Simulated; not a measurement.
# CdCl2, r2SCAN with spin-orbit coupling: a self-consistent calculation at fixed positions

Program: an electronic-structure code (development build), plane waves with its own PAW datasets. The cell matches entry 1011332 of the Crystallography Open Database, at 1.002 times its volume per atom.

## Input

Lengths are in Å, energies in eV and positions fractional. Keys for the starting density, mixing and convergence are left out.

```yaml
crystal:
  lattice:
    - [1.192635, -3.667292, 0.0]
    - [0.0, 2.027571, -3.280301]
    - [6.234678, 0.0, 0.0]
  atoms:
    - { symbol: Cd, position: [0.0, 0.0, 0.0] }
    - { symbol: Cl, position: [0.5, 0.75, 0.75] }
    - { symbol: Cl, position: [0.5, 0.25, 0.25] }
kpoints:
  mp_grid: { grid: [6, 6, 3], shift: [0.5, 0.0, 0.0] }
magnetization:
  noncollinear: true
  spin_orbit: true
scf:
  occupations: { method: fermi_dirac }
hamiltonian:
  pseudopotentials: { kind: paw_fr }
  xc: r2scan
basis:
  ecutwfc: 500
```

## Result

- Free energy: -10430.5392 eV per cell, -3476.8464 eV per atom (its zero depends on the PAW datasets)
- Energy extrapolated to zero smearing: -10430.5392 eV per cell
- Valence electrons: 34
- k-points at the start of the run: 33
- Spin: spinor wavefunctions, with every site's spin moment under 0.01 μB

Electrons near each atom are the smooth valence density's integral over a sphere (radii in Å: Cd 1.40, Cl 1.28). The spheres may overlap, only waves up to 11 Å⁻¹ are summed, and the values aren't ionic charges.

| Atom | Electrons |
|---|---|
| Cd 1 | 18.54 |
| Cl 2 | 6.22 |
| Cl 3 | 6.22 |

Long-wave Fourier components of the smooth valence density, as its integral over the cell times exp(-iG·r), in electrons:

| h k l | d, Å | Re | Im |
|---|---|---|---|
| 0 0 1 | 5.824 | 17.5 | 0.00 |
| 1 -1 0 | 3.280 | 14.1 | 0.00 |
| 1 0 1 | 3.280 | 14.1 | 0.00 |
| 0 1 0 | 3.280 | 14.1 | 0.00 |
| 1 0 0 | 3.119 | 6.35 | 0.00 |
| 1 -1 1 | 3.119 | 6.35 | 0.00 |
| 0 1 1 | 3.119 | 6.35 | 0.00 |
| 0 0 2 | 2.912 | 6.52 | 0.00 |
| 1 -1 -1 | 2.653 | 18.1 | 0.00 |
| 1 0 2 | 2.653 | 18.1 | 0.00 |
| 0 1 -1 | 2.653 | 18.1 | 0.00 |
| 1 0 -1 | 2.414 | 11.3 | 0.00 |
| 1 -1 2 | 2.414 | 11.3 | 0.00 |
| 0 1 2 | 2.414 | 11.3 | 0.00 |

This state isn't known to be the ground state.
